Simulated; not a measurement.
# AuMg2Pr, a composed functional: a self-consistent calculation at fixed positions

Program: an electronic-structure code (development build), plane waves with its own PAW datasets. The cell is a known structure type with other elements put in, then strained and with its atoms displaced. It was generated, and needn't be a real material.

## Input

Lengths are in Å, energies in eV and positions fractional. Keys for the starting density, mixing and convergence are left out.

```yaml
crystal:
  lattice:
    - [-0.159611, 3.652674, 3.392329]
    - [3.705752, -0.091666, 3.324384]
    - [3.720836, 3.599814, -0.106751]
  atoms:
    - { symbol: Au, position: [0.00527, 0.005267, 0.991716] }
    - { symbol: Mg, position: [0.253257, 0.238691, 0.25292] }
    - { symbol: Mg, position: [0.747995, 0.741215, 0.757382] }
    - { symbol: Pr, position: [0.501897, 0.498433, 0.503254] }
kpoints:
  mp_grid: { grid: [4, 4, 4], shift: [0.5, 0.0, 0.0] }
magnetization:
  spin_polarized: false
scf:
  occupations: { method: fermi_dirac }
  lower_state_search: "off"
hamiltonian:
  pseudopotentials: { kind: paw }
  xc:
    exchange: { pbe: { weight: 1.0, kappa: 0.614, mu: 0.1982 } }
    correlation: pbe
basis:
  ecutwfc: 420
```

## Result

- Free energy: -23854.9184 eV per cell, -5963.7296 eV per atom (its zero depends on the PAW datasets)
- Energy extrapolated to zero smearing: -23854.6445 eV per cell
- Valence electrons: 52
- k-points at the start of the run: 32
- Spin: not polarised

Electrons near each atom are the smooth valence density's integral over a sphere (radii in Å: Au 1.40, Mg 1.40, Pr 1.40). The spheres may overlap, only waves up to 11 Å⁻¹ are summed, and the values aren't ionic charges.

| Atom | Electrons |
|---|---|
| Au 1 | 17.71 |
| Mg 2 | 8.95 |
| Mg 3 | 8.95 |
| Pr 4 | 10.47 |

Long-wave Fourier components of the smooth valence density, as its integral over the cell times exp(-iG·r), in electrons:

| h k l | d, Å | Re | Im |
|---|---|---|---|
| 1 0 0 | 4.276 | 6.37 | -0.40 |
| 0 0 1 | 4.206 | 6.88 | 0.93 |
| 0 1 0 | 4.170 | 6.78 | -0.56 |
| 1 1 1 | 4.039 | 6.59 | -0.03 |
| 0 1 1 | 3.787 | 5.69 | -0.30 |
| 1 0 1 | 3.670 | 5.35 | 0.59 |
| 1 1 0 | 3.409 | 4.53 | -1.76 |
| 1 -1 0 | 2.689 | 28.6 | -1.00 |
| 1 0 -1 | 2.598 | 27.7 | -0.45 |
| 1 1 2 | 2.586 | 27.5 | 0.12 |
| 0 1 -1 | 2.513 | 26.7 | 0.54 |
| 2 1 1 | 2.482 | 26.5 | -0.30 |
| 1 2 1 | 2.474 | 26.4 | 0.65 |
| 1 -1 -1 | 2.309 | 5.52 | -0.47 |

This state isn't known to be the ground state.
